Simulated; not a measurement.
# SnAgCs2Br6, r2SCAN: a self-consistent calculation at fixed positions

Program: an electronic-structure code (development build), plane waves with its own PAW datasets. The cell is a known structure type with other elements put in, at an estimated volume. It was generated, and needn't be a real material.

## Input

Lengths are in Å, energies in eV and positions fractional. Keys for the starting density, mixing and convergence are left out.

```yaml
crystal:
  lattice:
    - [0.0, 5.600943, 5.600943]
    - [5.600943, 0.0, 5.600943]
    - [5.600943, 5.600943, 0.0]
  atoms:
    - { symbol: Sn, position: [0.0, 0.0, 0.0] }
    - { symbol: Ag, position: [0.5, 0.5, 0.5] }
    - { symbol: Cs, position: [0.25, 0.25, 0.25] }
    - { symbol: Cs, position: [0.75, 0.75, 0.75] }
    - { symbol: Br, position: [0.25055, 0.74945, 0.25055] }
    - { symbol: Br, position: [0.25055, 0.74945, 0.74945] }
    - { symbol: Br, position: [0.74945, 0.25055, 0.74945] }
    - { symbol: Br, position: [0.74945, 0.25055, 0.25055] }
    - { symbol: Br, position: [0.25055, 0.25055, 0.74945] }
    - { symbol: Br, position: [0.74945, 0.74945, 0.25055] }
kpoints:
  mp_grid: { grid: [3, 3, 3], shift: [0.0, 0.0, 0.0] }
magnetization:
  spin_polarized: false
scf:
  occupations: { method: gaussian, width: 0.1902 }
  lower_state_search: "off"
hamiltonian:
  pseudopotentials: { kind: paw }
  xc: r2scan
basis:
  ecutwfc: 500
```

## Result

- Free energy: -41784.5088 eV per cell, -4178.4509 eV per atom (its zero depends on the PAW datasets)
- Energy extrapolated to zero smearing: -41784.4940 eV per cell
- Valence electrons: 93
- k-points at the start of the run: 4
- Spin: not polarised

Electrons near each atom are the smooth valence density's integral over a sphere (radii in Å: Sn 1.40, Ag 1.40, Cs 1.40, Br 1.40). The spheres may overlap, only waves up to 11 Å⁻¹ are summed, and the values aren't ionic charges.

| Atom | Electrons |
|---|---|
| Sn 1 | 11.98 |
| Ag 2 | 17.89 |
| Cs 3 | 6.67 |
| Cs 4 | 6.67 |
| Br 5 | 6.09 |
| Br 6 | 6.09 |
| Br 7 | 6.09 |
| Br 8 | 6.09 |
| Br 9 | 6.09 |
| Br 10 | 6.09 |

Long-wave Fourier components of the smooth valence density, as its integral over the cell times exp(-iG·r), in electrons:

| h k l | d, Å | Re | Im |
|---|---|---|---|
| 0 0 1 | 6.467 | -5.30 | 0.00 |
| 0 1 0 | 6.467 | -5.30 | 0.00 |
| 1 0 0 | 6.467 | -5.30 | 0.00 |
| 1 1 1 | 6.467 | -5.30 | 0.00 |
| 0 1 1 | 5.601 | 26.5 | 0.00 |
| 1 0 1 | 5.601 | 26.5 | 0.00 |
| 1 1 0 | 5.601 | 26.5 | 0.00 |
| 0 1 -1 | 3.961 | 25.1 | 0.00 |
| 1 0 -1 | 3.961 | 25.1 | 0.00 |
| 1 1 2 | 3.961 | 25.1 | 0.00 |
| 1 2 1 | 3.961 | 25.1 | 0.00 |
| 1 -1 0 | 3.961 | 25.1 | 0.00 |
| 2 1 1 | 3.961 | 25.1 | 0.00 |
| 0 1 2 | 3.377 | -4.79 | 0.00 |

This state isn't known to be the ground state.
